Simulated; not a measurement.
# Mn2Br6Rb2, PBE: a self-consistent calculation at fixed positions

Program: an electronic-structure code (development build), plane waves with its own PAW datasets. The cell matches entry 2106323 of the Crystallography Open Database, at 1.039 times its volume per atom.

## Input

Lengths are in Å, energies in eV and positions fractional. Keys for the starting density, mixing and convergence are left out.

```yaml
crystal:
  lattice:
    - [3.8288, 6.631674, 0.0]
    - [-3.8288, 6.631674, 0.0]
    - [0.0, 0.0, 6.431979]
  atoms:
    - { symbol: Mn, position: [0.0, 0.0, 0.0] }
    - { symbol: Mn, position: [0.0, 0.0, 0.5] }
    - { symbol: Br, position: [0.165, 0.165, 0.25] }
    - { symbol: Br, position: [0.835, 0.33, 0.75] }
    - { symbol: Br, position: [0.67, 0.165, 0.25] }
    - { symbol: Br, position: [0.835, 0.835, 0.75] }
    - { symbol: Br, position: [0.165, 0.67, 0.25] }
    - { symbol: Br, position: [0.33, 0.835, 0.75] }
    - { symbol: Rb, position: [0.3333, 0.3334, 0.75] }
    - { symbol: Rb, position: [0.6666, 0.6667, 0.25] }
kpoints:
  mp_grid: { grid: [3, 3, 3], shift: [0.0, 0.0, 0.5] }
magnetization:
  spin_polarized: false
scf:
  occupations: { method: fermi_dirac }
  lower_state_search: "off"
hamiltonian:
  pseudopotentials: { kind: paw }
  xc: pbe
basis:
  ecutwfc: 420
```

## Result

- Free energy: -31038.3278 eV per cell, -3103.8328 eV per atom (its zero depends on the PAW datasets)
- Energy extrapolated to zero smearing: -31038.1315 eV per cell
- Valence electrons: 90
- k-points at the start of the run: 8
- Spin: not polarised

Electrons near each atom are the smooth valence density's integral over a sphere (radii in Å: Mn 1.40, Br 1.40, Rb 1.40). The spheres may overlap, only waves up to 11 Å⁻¹ are summed, and the values aren't ionic charges.

| Atom | Electrons |
|---|---|
| Mn 1 | 13.97 |
| Mn 2 | 13.97 |
| Br 3 | 6.04 |
| Br 4 | 6.04 |
| Br 5 | 6.04 |
| Br 6 | 6.04 |
| Br 7 | 6.04 |
| Br 8 | 6.04 |
| Rb 9 | 7.42 |
| Rb 10 | 7.42 |

Long-wave Fourier components of the smooth valence density, as its integral over the cell times exp(-iG·r), in electrons:

| h k l | d, Å | Re | Im |
|---|---|---|---|
| 1 0 0 | 6.632 | 26.4 | 0.00 |
| 0 1 0 | 6.632 | 26.4 | 0.00 |
| 1 1 0 | 6.632 | 26.4 | 0.00 |
| 1 0 1 | 4.617 | 2.43 | 0.00 |
| 1 0 -1 | 4.617 | -2.43 | 0.00 |
| 0 1 1 | 4.617 | 2.43 | 0.00 |
| 0 1 -1 | 4.617 | -2.43 | 0.00 |
| 1 1 1 | 4.617 | -2.44 | 0.00 |
| 1 1 -1 | 4.617 | 2.44 | 0.00 |
| 1 -1 0 | 3.829 | 25.7 | 0.01 |
| 2 1 0 | 3.829 | 25.7 | 0.00 |
| 1 2 0 | 3.829 | 25.7 | 0.00 |
| 2 0 0 | 3.316 | 7.09 | 0.00 |
| 0 2 0 | 3.316 | 7.09 | 0.00 |

This state isn't known to be the ground state.
